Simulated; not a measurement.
# SiSrP2O8, r2SCAN: a self-consistent calculation at fixed positions

Program: an electronic-structure code (development build), plane waves with its own PAW datasets. The cell is a known structure type with other elements put in, then strained and with its atoms displaced. It was generated, and needn't be a real material.

## Input

Lengths are in Å, energies in eV and positions fractional. Keys for the starting density, mixing and convergence are left out.

```yaml
crystal:
  lattice:
    - [4.027234, 2.657497, 0.021116]
    - [3.965842, -2.562251, 0.133596]
    - [0.385292, 0.169032, -7.5318]
  atoms:
    - { symbol: Si, position: [0.002565, 0.018472, 0.998177] }
    - { symbol: Sr, position: [0.973565, 0.023242, 0.506915] }
    - { symbol: P, position: [0.349982, 0.382386, 0.799027] }
    - { symbol: P, position: [0.652045, 0.589297, 0.226959] }
    - { symbol: O, position: [0.24087, 0.227935, 0.95439] }
    - { symbol: O, position: [0.789861, 0.730166, 0.054701] }
    - { symbol: O, position: [0.318429, 0.29716, 0.60124] }
    - { symbol: O, position: [0.704751, 0.691953, 0.390375] }
    - { symbol: O, position: [0.742664, 0.228196, 0.794138] }
    - { symbol: O, position: [0.757133, 0.292264, 0.183488] }
    - { symbol: O, position: [0.294116, 0.748488, 0.195358] }
    - { symbol: O, position: [0.261513, 0.735038, 0.788179] }
kpoints:
  mp_grid: { grid: [4, 4, 3], shift: [0.0, 0.5, 0.5] }
magnetization:
  spin_polarized: false
scf:
  occupations: { method: fermi_dirac, width: 0.034 }
  lower_state_search: "off"
hamiltonian:
  pseudopotentials: { kind: paw }
  xc: r2scan
basis:
  ecutwfc: 500
```

## Result

- Free energy: -10267.5944 eV per cell, -855.6329 eV per atom (its zero depends on the PAW datasets)
- Energy extrapolated to zero smearing: -10267.5944 eV per cell
- Valence electrons: 72
- k-points at the start of the run: 24
- Spin: not polarised

Electrons near each atom are the smooth valence density's integral over a sphere (radii in Å: Si 1.40, Sr 1.40, P 1.39, O 0.95). The spheres may overlap, only waves up to 11 Å⁻¹ are summed, and the values aren't ionic charges.

| Atom | Electrons |
|---|---|
| Si 1 | 3.78 |
| Sr 2 | 7.97 |
| P 3 | 8.54 |
| P 4 | 10.91 |
| O 5 | 5.94 |
| O 6 | 5.79 |
| O 7 | 5.84 |
| O 8 | 6.06 |
| O 9 | 5.77 |
| O 10 | 6.23 |
| O 11 | 5.84 |
| O 12 | 5.88 |

Long-wave Fourier components of the smooth valence density, as its integral over the cell times exp(-iG·r), in electrons:

| h k l | d, Å | Re | Im |
|---|---|---|---|
| 0 0 1 | 7.532 | 5.48 | 0.13 |
| 1 0 0 | 4.411 | 1.07 | 1.48 |
| 0 1 0 | 4.324 | -0.71 | -1.19 |
| 1 1 0 | 3.995 | 9.16 | -2.05 |
| 1 0 1 | 3.900 | 11.5 | -0.76 |
| 0 1 -1 | 3.782 | -15.0 | -2.53 |
| 0 0 2 | 3.766 | -2.29 | -2.24 |
| 1 0 -1 | 3.720 | -13.5 | -0.96 |
| 0 1 1 | 3.719 | 9.01 | 2.97 |
| 1 1 1 | 3.575 | -12.5 | -0.19 |
| 1 1 -1 | 3.485 | 9.04 | -2.58 |
| 1 0 2 | 2.944 | 6.41 | 0.07 |
| 0 1 -2 | 2.868 | 9.50 | -2.93 |
| 0 1 2 | 2.813 | 4.16 | -1.26 |

This state isn't known to be the ground state.
